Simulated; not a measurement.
# Mn2Ir2, r2SCAN: a self-consistent calculation at fixed positions

Program: an electronic-structure code (development build), plane waves with its own PAW datasets. The cell matches entry 1537920 of the Crystallography Open Database, at 0.980 times its volume per atom.

## Input

Lengths are in Å, energies in eV and positions fractional. Keys for the starting density, mixing and convergence are left out.

```yaml
crystal:
  lattice:
    - [3.82968, 0.0, 0.0]
    - [0.0, 3.82968, 0.0]
    - [0.0, 0.0, 3.619072]
  atoms:
    - { symbol: Mn, position: [0.0, 0.5, 0.5] }
    - { symbol: Mn, position: [0.5, 0.0, 0.5] }
    - { symbol: Ir, position: [0.0, 0.0, 0.0] }
    - { symbol: Ir, position: [0.5, 0.5, 0.0] }
kpoints:
  mp_grid: { grid: [5, 5, 5], shift: [0.5, 0.5, 0.0] }
magnetization:
  spin_polarized: false
scf:
  occupations: { method: fermi_dirac }
  lower_state_search: "off"
hamiltonian:
  pseudopotentials: { kind: paw }
  xc: r2scan
basis:
  ecutwfc: 500
```

## Result

- Free energy: -31704.7600 eV per cell, -7926.1900 eV per atom (its zero depends on the PAW datasets)
- Energy extrapolated to zero smearing: -31704.6658 eV per cell
- Valence electrons: 64
- k-points at the start of the run: 18
- Spin: not polarised

Electrons near each atom are the smooth valence density's integral over a sphere (radii in Å: Mn 1.40, Ir 1.40). The spheres may overlap, only waves up to 11 Å⁻¹ are summed, and the values aren't ionic charges.

| Atom | Electrons |
|---|---|
| Mn 1 | 14.87 |
| Mn 2 | 14.87 |
| Ir 3 | 16.18 |
| Ir 4 | 16.18 |

Long-wave Fourier components of the smooth valence density, as its integral over the cell times exp(-iG·r), in electrons:

| h k l | d, Å | Re | Im |
|---|---|---|---|
| 0 0 1 | 3.619 | 0.20 | 0.00 |
| 1 1 0 | 2.708 | -1.59 | 0.00 |
| 1 -1 0 | 2.708 | -1.59 | 0.00 |
| 1 1 1 | 2.168 | 29.1 | 0.00 |
| 1 1 -1 | 2.168 | 29.1 | 0.00 |
| 1 -1 1 | 2.168 | 29.1 | 0.00 |
| 1 -1 -1 | 2.168 | 29.1 | 0.00 |
| 0 2 0 | 1.915 | 24.6 | 0.00 |
| 2 0 0 | 1.915 | 24.6 | 0.00 |
| 0 0 2 | 1.810 | 22.5 | 0.00 |
| 0 2 1 | 1.692 | -4.27 | 0.00 |
| 0 2 -1 | 1.692 | -4.27 | 0.00 |
| 2 0 1 | 1.692 | -4.27 | 0.00 |
| 2 0 -1 | 1.692 | -4.27 | 0.00 |

This state isn't known to be the ground state.
